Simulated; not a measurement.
# Ti2Mn2O4, PBE +U: a self-consistent calculation at fixed positions

Program: an electronic-structure code (development build), plane waves with its own PAW datasets. The cell is a known structure type with other elements put in, at an estimated volume. It was generated, and needn't be a real material.

## Input

Lengths are in Å, energies in eV and positions fractional. Keys for the starting density, mixing and convergence are left out.

```yaml
crystal:
  lattice:
    - [0.0, 2.92254997, 0.0]
    - [2.80195905, -1.46127448, 0.0]
    - [3.01316535, 0.0, -11.56768287]
  atoms:
    - { symbol: Ti, position: [0.5, 0.0, 0.25] }
    - { symbol: Ti, position: [0.5, 0.0, 0.75] }
    - { symbol: Mn, position: [0.0, 0.0, 0.0] }
    - { symbol: Mn, position: [0.0, 0.0, 0.5] }
    - { symbol: O, position: [0.416, 0.832, 0.4285] }
    - { symbol: O, position: [0.416, 0.832, 0.9285] }
    - { symbol: O, position: [0.584, 0.168, 0.0715] }
    - { symbol: O, position: [0.584, 0.168, 0.5715] }
kpoints:
  mp_grid: { grid: [7, 7, 2], shift: [0.0, 0.0, 0.0] }
magnetization:
  spin_polarized: true
scf:
  occupations: { method: fermi_dirac }
hamiltonian:
  pseudopotentials: { kind: paw }
  xc: pbe
  hubbard:
    projectors: all-electron-ortho-atomic
    sites:
      - { species: Mn, l: d, u_eff: 5.99 }
      - { species: Ti, l: d, u_eff: 6.98 }
basis:
  ecutwfc: 420
```

## Result

- Free energy: -15053.8120 eV per cell, -1881.7265 eV per atom (its zero depends on the PAW datasets)
- Energy extrapolated to zero smearing: -15053.7887 eV per cell
- Valence electrons: 78
- k-points at the start of the run: 50 (the crystal's symmetry wasn't imposed)
- Spin: collinear
- Total spin moment of the cell: about 3.7 μB

Electrons near each atom are the smooth valence density's integral over a sphere (radii in Å: Ti 1.40, Mn 1.40, O 0.95). The spheres may overlap, only waves up to 11 Å⁻¹ are summed, and the values aren't ionic charges. The spin moments are the program's own, from other spheres that don't overlap.

| Atom | Electrons | Spin moment, μB |
|---|---|---|
| Ti 1 | 10.95 | -1.28 |
| Ti 2 | 10.95 | -1.28 |
| Mn 3 | 15.96 | 3.23 |
| Mn 4 | 15.96 | 3.23 |
| O 5 | 5.90 | 0.01 |
| O 6 | 5.90 | 0.01 |
| O 7 | 5.90 | 0.01 |
| O 8 | 5.90 | 0.01 |

Long-wave Fourier components of the smooth valence density, as its integral over the cell times exp(-iG·r), in electrons:

| h k l | d, Å | Re | Im |
|---|---|---|---|
| 0 0 2 | 5.784 | 20.0 | 0.00 |
| 0 0 4 | 2.892 | 30.5 | 0.00 |
| 0 1 2 | 2.734 | -0.52 | 0.00 |
| 0 1 0 | 2.712 | 40.9 | 0.00 |
| 1 0 0 | 2.573 | -8.27 | 0.00 |
| 1 -1 0 | 2.573 | -8.27 | 0.00 |
| 1 0 2 | 2.463 | 28.0 | 0.00 |
| 1 -1 -2 | 2.463 | 28.0 | 0.00 |
| 0 1 4 | 2.286 | 14.5 | 0.00 |
| 1 0 -2 | 2.253 | 14.7 | 0.00 |
| 1 -1 2 | 2.253 | 14.7 | 0.00 |
| 0 1 -2 | 2.247 | 19.4 | 0.00 |
| 1 0 4 | 2.048 | 14.1 | 0.00 |
| 1 -1 -4 | 2.048 | 14.1 | 0.00 |

This state isn't known to be the ground state.
